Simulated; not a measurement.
# Ca4As4Au4, r2SCAN: a self-consistent calculation at fixed positions

Program: an electronic-structure code (development build), plane waves with its own PAW datasets. The cell is a known structure type with other elements put in, at an estimated volume. It was generated, and needn't be a real material.

## Input

Lengths are in Å, energies in eV and positions fractional. Keys for the starting density, mixing and convergence are left out.

```yaml
crystal:
  lattice:
    - [7.432129, 0.0, 0.0]
    - [0.0, 4.425723, 0.0]
    - [0.0, 0.0, 8.092613]
  atoms:
    - { symbol: Ca, position: [0.0173, 0.25, 0.6967] }
    - { symbol: Ca, position: [0.4827, 0.75, 0.1967] }
    - { symbol: Ca, position: [0.5173, 0.25, 0.8033] }
    - { symbol: Ca, position: [0.9827, 0.75, 0.3033] }
    - { symbol: As, position: [0.2592, 0.25, 0.3887] }
    - { symbol: As, position: [0.2408, 0.75, 0.8887] }
    - { symbol: As, position: [0.7592, 0.25, 0.1113] }
    - { symbol: As, position: [0.7408, 0.75, 0.6113] }
    - { symbol: Au, position: [0.144, 0.25, 0.0661] }
    - { symbol: Au, position: [0.356, 0.75, 0.5661] }
    - { symbol: Au, position: [0.644, 0.25, 0.4339] }
    - { symbol: Au, position: [0.856, 0.75, 0.9339] }
kpoints:
  mp_grid: { grid: [3, 4, 3], shift: [0.0, 0.0, 0.0] }
magnetization:
  spin_polarized: false
scf:
  occupations: { method: fermi_dirac }
  lower_state_search: "off"
hamiltonian:
  pseudopotentials: { kind: paw }
  xc: r2scan
basis:
  ecutwfc: 500
```

## Result

- Free energy: -79409.7235 eV per cell, -6617.4770 eV per atom (its zero depends on the PAW datasets)
- Energy extrapolated to zero smearing: -79409.7086 eV per cell
- Valence electrons: 176
- k-points at the start of the run: 12
- Spin: not polarised

Electrons near each atom are the smooth valence density's integral over a sphere (radii in Å: Ca 1.40, As 1.40, Au 1.40). The spheres may overlap, only waves up to 11 Å⁻¹ are summed, and the values aren't ionic charges.

| Atom | Electrons |
|---|---|
| Ca 1 | 8.42 |
| Ca 2 | 8.42 |
| Ca 3 | 8.42 |
| Ca 4 | 8.42 |
| As 5 | 14.09 |
| As 6 | 14.09 |
| As 7 | 14.09 |
| As 8 | 14.09 |
| Au 9 | 17.85 |
| Au 10 | 17.85 |
| Au 11 | 17.85 |
| Au 12 | 17.85 |

Long-wave Fourier components of the smooth valence density, as the integral over the cell of the density times exp(-iG·r), in electrons:

| h k l | d, Å | Re | Im |
|---|---|---|---|
| 1 0 1 | 5.474 | 28.7 | 0.00 |
| 1 0 -1 | 5.474 | 28.7 | 0.00 |
| 0 0 2 | 4.046 | 25.5 | 0.00 |
| 0 1 1 | 3.883 | -27.6 | 0.00 |
| 0 1 -1 | 3.883 | 27.6 | 0.00 |
| 2 0 0 | 3.716 | -32.8 | 0.00 |
| 1 0 2 | 3.554 | 11.1 | 0.00 |
| 1 0 -2 | 3.554 | -11.1 | 0.00 |
| 1 1 1 | 3.442 | -3.32 | 0.00 |
| 1 1 -1 | 3.442 | -3.32 | 0.00 |
| 1 -1 1 | 3.442 | 3.32 | 0.00 |
| 1 -1 -1 | 3.442 | 3.32 | 0.00 |
| 2 0 1 | 3.377 | -12.0 | 0.00 |
| 2 0 -1 | 3.377 | 12.0 | 0.00 |

This state isn't known to be the ground state.
